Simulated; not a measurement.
# WP, a composed functional: a self-consistent calculation at fixed positions

Program: an electronic-structure code (development build), plane waves with its own PAW datasets. The cell is a known structure type with other elements put in, then strained and with its atoms displaced. It was generated, and needn't be a real material.

## Input

Lengths are in Å, energies in eV and positions fractional. Keys for the starting density, mixing and convergence are left out.

```yaml
crystal:
  lattice:
    - [0.001293, 2.628671, 2.623327]
    - [2.624748, 0.004083, 2.620538]
    - [2.624285, 2.625418, 0.004546]
  atoms:
    - { symbol: W, position: [0.034091, 0.967968, 0.950343] }
    - { symbol: P, position: [0.432044, 0.495689, 0.527662] }
kpoints:
  mp_grid: { grid: [6, 6, 6], shift: [0.5, 0.5, 0.0] }
magnetization:
  spin_polarized: false
scf:
  occupations: { method: fermi_dirac }
  lower_state_search: "off"
hamiltonian:
  pseudopotentials: { kind: paw }
  xc: { exchange: { rpw86: 0.1, pbe: 0.9 }, correlation: lyp }
basis:
  ecutwfc: 420
```

## Result

- Free energy: -11136.0187 eV per cell, -5568.0094 eV per atom (its zero depends on the PAW datasets)
- Energy extrapolated to zero smearing: -11135.9711 eV per cell
- Valence electrons: 19
- k-points at the start of the run: 108
- Spin: not polarised

Electrons near each atom are the smooth valence density's integral over a sphere (radii in Å: W 1.40, P 1.39). The spheres may overlap, only waves up to 11 Å⁻¹ are summed, and the values aren't ionic charges.

| Atom | Electrons |
|---|---|
| W 1 | 12.32 |
| P 2 | 4.95 |

Long-wave Fourier components of the smooth valence density, as its integral over the cell times exp(-iG·r), in electrons:

| h k l | d, Å | Re | Im |
|---|---|---|---|
| 1 1 1 | 3.032 | 5.27 | 1.67 |
| 1 0 0 | 3.030 | 5.55 | -2.48 |
| 0 1 0 | 3.026 | 5.37 | 1.46 |
| 0 0 1 | 3.025 | 5.19 | 2.69 |
| 1 0 1 | 2.625 | 7.40 | 0.92 |
| 0 1 1 | 2.624 | 6.58 | 2.84 |
| 1 1 0 | 2.620 | 7.29 | 0.46 |
| 2 1 1 | 1.857 | 3.45 | 0.40 |
| 1 1 2 | 1.856 | 2.86 | 1.90 |
| 1 -1 0 | 1.855 | 3.17 | -1.26 |
| 1 2 1 | 1.855 | 3.00 | 1.60 |
| 1 0 -1 | 1.853 | 2.97 | -1.57 |
| 0 1 -1 | 1.852 | 3.44 | -0.33 |
| 2 1 2 | 1.584 | 2.17 | 0.97 |

This state isn't known to be the ground state.
